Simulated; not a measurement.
# Si2EuBe2, r2SCAN: a self-consistent calculation at fixed positions

Program: an electronic-structure code (development build), plane waves with its own PAW datasets. The cell is a known structure type with other elements put in, at an estimated volume. It was generated, and needn't be a real material.

## Input

Lengths are in Å, energies in eV and positions fractional. Keys for the starting density, mixing and convergence are left out.

```yaml
crystal:
  lattice:
    - [0.0, 4.041933, 0.0]
    - [4.041933, 0.0, 0.0]
    - [2.020967, 2.020967, -4.689643]
  atoms:
    - { symbol: Si, position: [0.38, 0.38, 0.24] }
    - { symbol: Si, position: [0.62, 0.62, 0.76] }
    - { symbol: Eu, position: [0.0, 0.0, 0.0] }
    - { symbol: Be, position: [0.75, 0.25, 0.5] }
    - { symbol: Be, position: [0.25, 0.75, 0.5] }
kpoints:
  mp_grid: { grid: [5, 5, 4], shift: [0.0, 0.0, 0.5] }
magnetization:
  spin_polarized: false
scf:
  occupations: { method: fermi_dirac }
  lower_state_search: standard
hamiltonian:
  pseudopotentials: { kind: paw }
  xc: r2scan
basis:
  ecutwfc: 500
```

## Result

- Free energy: -10239.4052 eV per cell, -2047.8810 eV per atom (its zero depends on the PAW datasets)
- Energy extrapolated to zero smearing: -10239.3395 eV per cell
- Valence electrons: 29
- k-points at the start of the run: 50 (the crystal's symmetry wasn't imposed)
- Spin: not polarised

Electrons near each atom are the smooth valence density's integral over a sphere (radii in Å: Si 1.40, Eu 1.40, Be 1.31). The spheres may overlap, only waves up to 11 Å⁻¹ are summed, and the values aren't ionic charges.

| Atom | Electrons |
|---|---|
| Si 1 | 3.65 |
| Si 2 | 3.65 |
| Eu 3 | 14.83 |
| Be 4 | 1.96 |
| Be 5 | 1.96 |

Long-wave Fourier components of the smooth valence density, as its integral over the cell times exp(-iG·r), in electrons:

| h k l | d, Å | Re | Im |
|---|---|---|---|
| 0 0 1 | 4.690 | 10.9 | 0.00 |
| 0 1 1 | 3.712 | 8.77 | 0.00 |
| 1 0 1 | 3.712 | 8.77 | 0.00 |
| 0 1 0 | 3.712 | 8.76 | 0.00 |
| 1 0 0 | 3.712 | 8.76 | 0.00 |
| 1 -1 0 | 2.858 | 9.98 | 0.00 |
| 1 1 1 | 2.858 | 9.98 | 0.00 |
| 0 1 2 | 2.473 | 8.55 | 0.00 |
| 1 0 2 | 2.473 | 8.55 | 0.00 |
| 0 1 -1 | 2.473 | 8.54 | 0.00 |
| 1 0 -1 | 2.473 | 8.55 | 0.00 |
| 1 1 2 | 2.441 | 8.33 | 0.00 |
| 1 -1 1 | 2.441 | 8.34 | 0.00 |
| 1 -1 -1 | 2.441 | 8.33 | 0.00 |

This state isn't known to be the ground state.
